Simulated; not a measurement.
# Ag4Se6Ge2, PBE: a self-consistent calculation at fixed positions

Program: an electronic-structure code (development build), plane waves with its own PAW datasets. The cell is a known structure type with other elements put in, then strained and with its atoms displaced. It was generated, and needn't be a real material.

## Input

Lengths are in Å, energies in eV and positions fractional. Keys for the starting density, mixing and convergence are left out.

```yaml
crystal:
  lattice:
    - [6.028827, 3.623128, -0.011247]
    - [5.927111, -3.453706, -0.007741]
    - [0.010216, 0.003142, -6.495948]
  atoms:
    - { symbol: Ag, position: [0.981664, 0.321957, 0.024865] }
    - { symbol: Ag, position: [0.965515, 0.712915, 0.562979] }
    - { symbol: Ag, position: [0.708292, 0.013, 0.025726] }
    - { symbol: Ag, position: [0.327435, 0.013008, 0.511496] }
    - { symbol: Se, position: [0.3441, 0.6959, 0.69954] }
    - { symbol: Se, position: [0.692718, 0.307829, 0.205033] }
    - { symbol: Se, position: [0.923565, 0.316994, 0.619065] }
    - { symbol: Se, position: [0.05046, 0.652334, 0.069984] }
    - { symbol: Se, position: [0.700858, 0.02749, 0.58548] }
    - { symbol: Se, position: [0.331089, 0.957549, 0.044548] }
    - { symbol: Ge, position: [0.410402, 0.604974, 0.045638] }
    - { symbol: Ge, position: [0.621406, 0.377412, 0.542717] }
kpoints:
  mp_grid: { grid: [3, 3, 3], shift: [0.5, 0.5, 0.0] }
magnetization:
  spin_polarized: false
scf:
  occupations: { method: fermi_dirac }
  lower_state_search: "off"
hamiltonian:
  pseudopotentials: { kind: paw }
  xc: pbe
basis:
  ecutwfc: 420
```

## Result

- Free energy: -71761.7663 eV per cell, -5980.1472 eV per atom (its zero depends on the PAW datasets)
- Energy extrapolated to zero smearing: -71761.7611 eV per cell
- Valence electrons: 200
- k-points at the start of the run: 14
- Spin: not polarised

Electrons near each atom are the smooth valence density's integral over a sphere (radii in Å: Ag 1.40, Se 1.40, Ge 1.40). The spheres may overlap, only waves up to 11 Å⁻¹ are summed, and the values aren't ionic charges.

| Atom | Electrons |
|---|---|
| Ag 1 | 18.23 |
| Ag 2 | 18.31 |
| Ag 3 | 18.17 |
| Ag 4 | 18.03 |
| Se 5 | 15.25 |
| Se 6 | 15.53 |
| Se 7 | 15.45 |
| Se 8 | 15.12 |
| Se 9 | 15.72 |
| Se 10 | 15.19 |
| Ge 11 | 13.37 |
| Ge 12 | 13.91 |

Long-wave Fourier components of the smooth valence density, as its integral over the cell times exp(-iG·r), in electrons:

| h k l | d, Å | Re | Im |
|---|---|---|---|
| 0 0 1 | 6.496 | 4.38 | 9.20 |
| 1 0 0 | 6.166 | 3.70 | 13.8 |
| 0 1 0 | 6.013 | 7.82 | -2.46 |
| 1 1 0 | 5.976 | 18.9 | -3.34 |
| 1 0 1 | 4.477 | 9.48 | -5.72 |
| 1 0 -1 | 4.467 | -0.87 | -13.5 |
| 0 1 1 | 4.415 | -18.7 | 4.99 |
| 0 1 -1 | 4.411 | 6.52 | 1.62 |
| 1 1 1 | 4.405 | 3.35 | -2.28 |
| 1 1 -1 | 4.391 | -1.83 | -1.32 |
| 1 -1 0 | 3.537 | -63.2 | 1.51 |
| 2 1 0 | 3.515 | -74.1 | 13.9 |
| 1 2 0 | 3.430 | -67.6 | -0.72 |
| 0 0 2 | 3.248 | 69.2 | -79.5 |

This state isn't known to be the ground state.
